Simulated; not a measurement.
# Eu2Cr2O8, PBE: a self-consistent calculation at fixed positions

Program: an electronic-structure code (development build), plane waves with its own PAW datasets. The cell is strained, with displaced atoms. It was generated, and needn't be a real material.

## Input

Lengths are in Å, energies in eV and positions fractional. Keys for the starting density, mixing and convergence are left out.

```yaml
crystal:
  lattice:
    - [-3.683346, 3.563066, 3.10665]
    - [3.696869, -3.532702, 3.087433]
    - [3.572486, 3.421842, -3.072003]
  atoms:
    - { symbol: Eu, position: [0.995653, 0.997244, 0.998294] }
    - { symbol: Eu, position: [0.752843, 0.255708, 0.496361] }
    - { symbol: Cr, position: [0.50423, 0.497902, 0.998526] }
    - { symbol: Cr, position: [0.252144, 0.75478, 0.499076] }
    - { symbol: O, position: [0.509226, 0.335819, 0.179074] }
    - { symbol: O, position: [0.078327, 0.399553, 0.310085] }
    - { symbol: O, position: [0.147216, 0.331371, 0.818414] }
    - { symbol: O, position: [0.078229, 0.764392, 0.688656] }
    - { symbol: O, position: [0.232348, 0.906118, 0.318374] }
    - { symbol: O, position: [0.66651, 0.486946, 0.818137] }
    - { symbol: O, position: [0.597386, 0.908957, 0.676401] }
    - { symbol: O, position: [0.682611, 0.863984, 0.192561] }
kpoints:
  mp_grid: { grid: [4, 4, 4], shift: [0.0, 0.0, 0.5] }
magnetization:
  spin_polarized: false
scf:
  occupations: { method: fermi_dirac }
  lower_state_search: "off"
hamiltonian:
  pseudopotentials: { kind: paw }
  xc: pbe
basis:
  ecutwfc: 420
```

## Result

- Free energy: -28824.7213 eV per cell, -2402.0601 eV per atom (its zero depends on the PAW datasets)
- Energy extrapolated to zero smearing: -28823.9356 eV per cell
- Valence electrons: 110
- k-points at the start of the run: 32
- Spin: not polarised

Electrons near each atom are the smooth valence density's integral over a sphere (radii in Å: Eu 1.40, Cr 1.40, O 0.95). The spheres may overlap, only waves up to 11 Å⁻¹ are summed, and the values aren't ionic charges.

| Atom | Electrons |
|---|---|
| Eu 1 | 14.87 |
| Eu 2 | 14.85 |
| Cr 3 | 16.62 |
| Cr 4 | 16.81 |
| O 5 | 5.84 |
| O 6 | 5.70 |
| O 7 | 5.74 |
| O 8 | 5.70 |
| O 9 | 5.87 |
| O 10 | 5.76 |
| O 11 | 5.78 |
| O 12 | 5.68 |

Long-wave Fourier components of the smooth valence density, as the integral over the cell of the density times exp(-iG·r), in electrons:

| h k l | d, Å | Re | Im |
|---|---|---|---|
| 1 -1 0 | 5.115 | 0.28 | -0.40 |
| 0 0 1 | 4.958 | 0.06 | -0.30 |
| 0 1 0 | 4.724 | -0.71 | 1.00 |
| 1 0 -1 | 4.703 | -0.45 | 0.94 |
| 1 0 0 | 4.657 | 0.26 | 0.40 |
| 0 1 -1 | 4.611 | -0.38 | -0.97 |
| 1 -1 -1 | 3.633 | 48.9 | -1.19 |
| 1 -1 1 | 3.491 | 48.8 | 0.51 |
| 1 1 -1 | 3.097 | -0.84 | 1.96 |
| 2 -1 -1 | 2.889 | -6.95 | -5.75 |
| 1 -2 0 | 2.888 | -6.95 | 7.93 |
| 2 -1 0 | 2.841 | -7.31 | 8.11 |
| 0 1 1 | 2.841 | -7.22 | -7.43 |
| 1 -2 1 | 2.825 | -6.56 | -5.91 |

This state isn't known to be the ground state. Spin polarisation was switched off, and a magnetic state may lie much lower.
